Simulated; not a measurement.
# O6V4, r2SCAN +U: a self-consistent calculation at fixed positions

Program: an electronic-structure code (development build), plane waves with its own PAW datasets. The cell is strained, with displaced atoms. It was generated, and needn't be a real material.

## Input

Lengths are in Å, energies in eV and positions fractional. Keys for the starting density, mixing and convergence are left out.

```yaml
crystal:
  lattice:
    - [4.26668621, 2.47870158, -0.00573643]
    - [4.26473859, -2.47535301, 0.0233487]
    - [5.51751738, 0.02918974, -4.57765554]
  atoms:
    - { symbol: O, position: [0.21344061, 0.48423056, 0.23382033] }
    - { symbol: O, position: [0.49302362, 0.8257426, 0.24664359] }
    - { symbol: O, position: [0.83336371, 0.48890231, 0.74197892] }
    - { symbol: O, position: [0.5103971, 0.19237456, 0.75359936] }
    - { symbol: O, position: [0.21672809, 0.81598555, 0.7398296] }
    - { symbol: O, position: [0.78163926, 0.19642415, 0.26727652] }
    - { symbol: V, position: [0.76150192, 0.76993658, 0.9565917], spin: 0.24 }
    - { symbol: V, position: [0.21377415, 0.23537293, 0.54366711], spin: 0.24 }
    - { symbol: V, position: [0.23232653, 0.22071854, 0.03912637], spin: 0.24 }
    - { symbol: V, position: [0.76568776, 0.77020231, 0.46322011], spin: 0.24 }
kpoints:
  mp_grid: { grid: [5, 5, 4], shift: [0.0, 0.5, 0.5] }
magnetization:
  spin_polarized: true
scf:
  occupations: { method: fermi_dirac }
hamiltonian:
  pseudopotentials: { kind: paw }
  xc: r2scan
  hubbard:
    projectors: all-electron-ortho-atomic
    sites:
      - { species: V, l: d, u_eff: 2.23 }
      - { species: O, l: p, u_eff: 2.55 }
    double_counting: amf
basis:
  ecutwfc: 500
```

## Result

- Free energy: -15080.9727 eV per cell, -1508.0973 eV per atom (its zero depends on the PAW datasets)
- Energy extrapolated to zero smearing: -15080.9700 eV per cell
- Valence electrons: 88
- k-points at the start of the run: 50
- Spin: collinear
- Total spin moment of the cell: about 0.0 μB

Electrons near each atom are the smooth valence density's integral over a sphere (radii in Å: O 0.95, V 1.40). The spheres may overlap, only waves up to 11 Å⁻¹ are summed, and the values aren't ionic charges. The spin moments are the program's own, from other spheres that don't overlap.

| Atom | Electrons | Spin moment, μB |
|---|---|---|
| O 1 | 5.81 | -0.04 |
| O 2 | 5.84 | 0.02 |
| O 3 | 5.89 | 0.02 |
| O 4 | 5.96 | -0.01 |
| O 5 | 6.22 | 0.00 |
| O 6 | 6.19 | 0.01 |
| V 7 | 14.02 | 0.87 |
| V 8 | 14.86 | -0.75 |
| V 9 | 14.54 | -0.84 |
| V 10 | 14.49 | 0.81 |

Long-wave Fourier components of the smooth valence density, as the integral over the cell of the density times exp(-iG·r), in electrons:

| h k l | d, Å | Re | Im |
|---|---|---|---|
| 0 0 1 | 4.589 | -0.43 | 0.68 |
| 1 1 1 | 4.117 | 0.66 | 0.04 |
| 1 0 1 | 4.081 | -2.09 | 0.47 |
| 0 1 1 | 4.054 | 0.12 | -0.19 |
| 0 1 0 | 3.685 | 2.74 | -1.17 |
| 1 0 0 | 3.654 | 0.49 | -0.17 |
| 1 1 2 | 3.562 | -38.3 | -0.47 |
| 1 1 0 | 2.730 | -27.9 | -1.31 |
| 1 0 2 | 2.671 | -9.72 | -0.43 |
| 0 1 2 | 2.644 | -7.93 | 2.28 |
| 1 -1 0 | 2.477 | 15.6 | 1.19 |
| 2 1 2 | 2.466 | -5.56 | 0.88 |
| 1 2 2 | 2.464 | -8.70 | 0.59 |
| 0 1 -1 | 2.348 | 0.65 | 0.34 |

This state isn't known to be the ground state.
